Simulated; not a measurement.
# SbRhPt, PBE +U: a self-consistent calculation at fixed positions

Program: an electronic-structure code (development build), plane waves with its own PAW datasets. The cell is disordered. It was generated, and needn't be a real material.

## Input

Lengths are in Å, energies in eV and positions fractional. Keys for the starting density, mixing and convergence are left out.

```yaml
crystal:
  lattice:
    - [3.762576, 0.313388, -0.417562]
    - [0.238583, 3.894288, 0.246128]
    - [-0.087506, 0.208449, 4.323572]
  atoms:
    - { symbol: Sb, position: [0.190171, 0.085356, 0.045102] }
    - { symbol: Rh, position: [0.748313, 0.108685, 0.490823] }
    - { symbol: Pt, position: [0.621912, 0.570746, 0.905348] }
kpoints:
  mp_grid: { grid: [5, 5, 4], shift: [0.5, 0.5, 0.5] }
magnetization:
  spin_polarized: false
scf:
  occupations: { method: fermi_dirac }
  lower_state_search: "off"
hamiltonian:
  pseudopotentials: { kind: paw }
  xc: pbe
  hubbard:
    projectors: all-electron-ortho-atomic
    sites: [{ species: Rh, l: d, u_eff: 1.48 }]
basis:
  ecutwfc: 420
```

## Result

- Free energy: -25409.2910 eV per cell, -8469.7637 eV per atom (its zero depends on the PAW datasets)
- Energy extrapolated to zero smearing: -25409.2594 eV per cell
- Valence electrons: 50
- k-points at the start of the run: 50
- Spin: not polarised

Electrons near each atom are the smooth valence density's integral over a sphere (radii in Å: Sb 1.40, Rh 1.40, Pt 1.40). The spheres may overlap, only waves up to 11 Å⁻¹ are summed, and the values aren't ionic charges.

| Atom | Electrons |
|---|---|
| Sb 1 | 13.21 |
| Rh 2 | 16.17 |
| Pt 3 | 17.01 |

Eigenvalues of the Hubbard occupation matrices (for one spin):

- Rh 2 4d: 0.75 0.80 0.85 0.92 0.94

Long-wave Fourier components of the smooth valence density, as its integral over the cell times exp(-iG·r), in electrons:

| h k l | d, Å | Re | Im |
|---|---|---|---|
| 0 0 1 | 4.259 | 8.71 | 3.84 |
| 0 1 0 | 3.841 | 7.01 | -7.74 |
| 1 0 0 | 3.725 | -5.59 | 11.8 |
| 0 1 1 | 3.055 | -13.6 | -1.81 |
| 1 0 -1 | 3.026 | 2.59 | -7.13 |
| 1 1 0 | 2.903 | 8.86 | -10.2 |
| 0 1 -1 | 2.685 | -4.30 | 12.8 |
| 1 0 1 | 2.624 | -7.94 | -15.5 |
| 1 -1 0 | 2.492 | 8.55 | -0.46 |
| 1 1 -1 | 2.414 | -6.80 | -21.9 |
| 1 1 1 | 2.383 | -1.15 | -18.2 |
| 1 -1 -1 | 2.341 | 16.4 | -15.7 |
| 0 0 2 | 2.130 | 15.3 | 4.05 |
| 1 -1 1 | 2.000 | 14.1 | -7.92 |

This state isn't known to be the ground state.
